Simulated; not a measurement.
# Co2Si2O6, a composed functional: a self-consistent calculation at fixed positions

Program: an electronic-structure code (development build), plane waves with its own PAW datasets. The cell is a known structure type with other elements put in, then strained and with its atoms displaced. It was generated, and needn't be a real material.

## Input

Lengths are in Å, energies in eV and positions fractional. Keys for the starting density, mixing and convergence are left out.

```yaml
crystal:
  lattice:
    - [4.912222, 0.008846, 0.165649]
    - [-2.44845, 4.33881, -0.071755]
    - [0.167823, -2.882141, 5.351372]
  atoms:
    - { symbol: Co, position: [0.001577, 0.002166, 0.999532] }
    - { symbol: Co, position: [0.509282, 0.002292, 0.503551] }
    - { symbol: Si, position: [0.259526, 0.502632, 0.748939] }
    - { symbol: Si, position: [0.752186, 0.50718, 0.24788] }
    - { symbol: O, position: [0.543917, 0.497699, 0.756249] }
    - { symbol: O, position: [0.24077, 0.793116, 0.746941] }
    - { symbol: O, position: [0.939069, 0.187587, 0.743406] }
    - { symbol: O, position: [0.454647, 0.497036, 0.256621] }
    - { symbol: O, position: [0.756548, 0.194026, 0.25556] }
    - { symbol: O, position: [0.051988, 0.798814, 0.247709] }
kpoints:
  mp_grid: { grid: [3, 3, 2], shift: [0, 0, 0] }
magnetization:
  spin_polarized: false
scf:
  occupations: { method: gaussian, width: 0.0485 }
hamiltonian:
  pseudopotentials: { kind: paw }
  xc:
    exchange: hjs_pbesol
    correlation: pbesol
    exx: { coeff: 0.157, omega: 0.273 }
basis:
  ecutwfc: 420
```

## Result

The hybrid ran on the mesh above. Its free energy and density were then corrected to a 4×5×4 mesh, by adding the change that a PBEsol run showed between the two meshes.

- Free energy: -14812.3172 eV per cell, -1481.2317 eV per atom (its zero depends on the PAW datasets)
- Valence electrons: 78
- k-points at the start of the run: 10
- Spin: not polarised

Electrons near each atom are the smooth valence density's integral over a sphere (radii in Å: Co 1.39, Si 1.40, O 0.95). The spheres may overlap, only waves up to 11 Å⁻¹ are summed, and the values aren't ionic charges.

| Atom | Electrons |
|---|---|
| Co 1 | 16.19 |
| Co 2 | 16.17 |
| Si 3 | 8.08 |
| Si 4 | 7.97 |
| O 5 | 5.95 |
| O 6 | 5.88 |
| O 7 | 5.79 |
| O 8 | 5.92 |
| O 9 | 5.80 |
| O 10 | 5.87 |

Long-wave Fourier components of the smooth valence density, as the integral over the cell of the density times exp(-iG·r), in electrons:

| h k l | d, Å | Re | Im |
|---|---|---|---|
| 0 0 1 | 5.350 | -0.44 | 0.37 |
| 1 0 0 | 4.196 | 0.23 | 0.93 |
| 0 1 -1 | 4.187 | -0.10 | 0.00 |
| 1 -1 0 | 4.066 | 0.44 | 0.86 |
| 1 -1 1 | 3.855 | 20.9 | -1.27 |
| 0 1 0 | 3.827 | 20.8 | -0.16 |
| 1 0 -1 | 3.684 | 20.4 | -0.56 |
| 1 0 1 | 3.018 | 30.1 | -1.27 |
| 0 1 -2 | 2.940 | 29.4 | 0.74 |
| 1 -1 -1 | 2.845 | 29.4 | -0.63 |
| 0 0 2 | 2.675 | -3.05 | -0.14 |
| 1 -1 2 | 2.635 | -0.18 | 1.57 |
| 0 1 1 | 2.587 | -0.15 | 0.58 |
| 1 1 -1 | 2.497 | 12.9 | -1.51 |

This state isn't known to be the ground state. Spin polarisation was switched off, and a magnetic state may lie much lower.
